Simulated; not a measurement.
# AsSiP3, PBE: a self-consistent calculation at fixed positions

Program: an electronic-structure code (development build), plane waves with its own PAW datasets. The cell is a known structure type with other elements put in, at an estimated volume. It was generated, and needn't be a real material.

## Input

Lengths are in Å, energies in eV and positions fractional. Keys for the starting density, mixing and convergence are left out.

```yaml
crystal:
  lattice:
    - [3.042107, 5.269083, 0.0]
    - [-3.042107, 5.269083, 0.0]
    - [0.0, 0.0, 6.135197]
  atoms:
    - { symbol: As, position: [0.3333, 0.3334, 0.4999] }
    - { symbol: Si, position: [0.0, 0.0, 0.3382] }
    - { symbol: P, position: [0.0, 0.6601, 0.23403] }
    - { symbol: P, position: [0.3399, 0.0, 0.23403] }
    - { symbol: P, position: [0.6601, 0.3399, 0.23403] }
kpoints:
  mp_grid: { grid: [4, 4, 3], shift: [0.0, 0.0, 0.5] }
magnetization:
  spin_polarized: false
scf:
  occupations: { method: fermi_dirac }
  lower_state_search: "off"
hamiltonian:
  pseudopotentials: { kind: paw }
  xc: pbe
basis:
  ecutwfc: 420
```

## Result

- Free energy: -7755.3233 eV per cell, -1551.0647 eV per atom (its zero depends on the PAW datasets)
- Energy extrapolated to zero smearing: -7755.2536 eV per cell
- Valence electrons: 34
- k-points at the start of the run: 26
- Spin: not polarised

Electrons near each atom are the smooth valence density's integral over a sphere (radii in Å: As 1.40, Si 1.40, P 1.39). The spheres may overlap, only waves up to 11 Å⁻¹ are summed, and the values aren't ionic charges.

| Atom | Electrons |
|---|---|
| As 1 | 13.72 |
| Si 2 | 3.71 |
| P 3 | 4.26 |
| P 4 | 4.26 |
| P 5 | 4.26 |

Long-wave Fourier components of the smooth valence density, as its integral over the cell times exp(-iG·r), in electrons:

| h k l | d, Å | Re | Im |
|---|---|---|---|
| 0 0 1 | 6.135 | -13.6 | -14.2 |
| 0 1 0 | 5.269 | -4.13 | -11.1 |
| 1 0 0 | 5.269 | -4.13 | -11.1 |
| 1 1 0 | 5.269 | -4.13 | 11.1 |
| 0 1 1 | 3.997 | 4.85 | 8.58 |
| 0 1 -1 | 3.997 | 4.86 | 11.5 |
| 1 0 1 | 3.997 | 4.84 | 8.59 |
| 1 0 -1 | 3.997 | 4.86 | 11.5 |
| 1 1 1 | 3.997 | 4.86 | -11.5 |
| 1 1 -1 | 3.997 | 4.84 | -8.59 |
| 0 0 2 | 3.068 | 4.27 | 0.15 |
| 1 -1 0 | 3.042 | 8.47 | -4.66 |
| 1 2 0 | 3.042 | 8.47 | -4.67 |
| 2 1 0 | 3.042 | 8.47 | 4.66 |

This state isn't known to be the ground state.
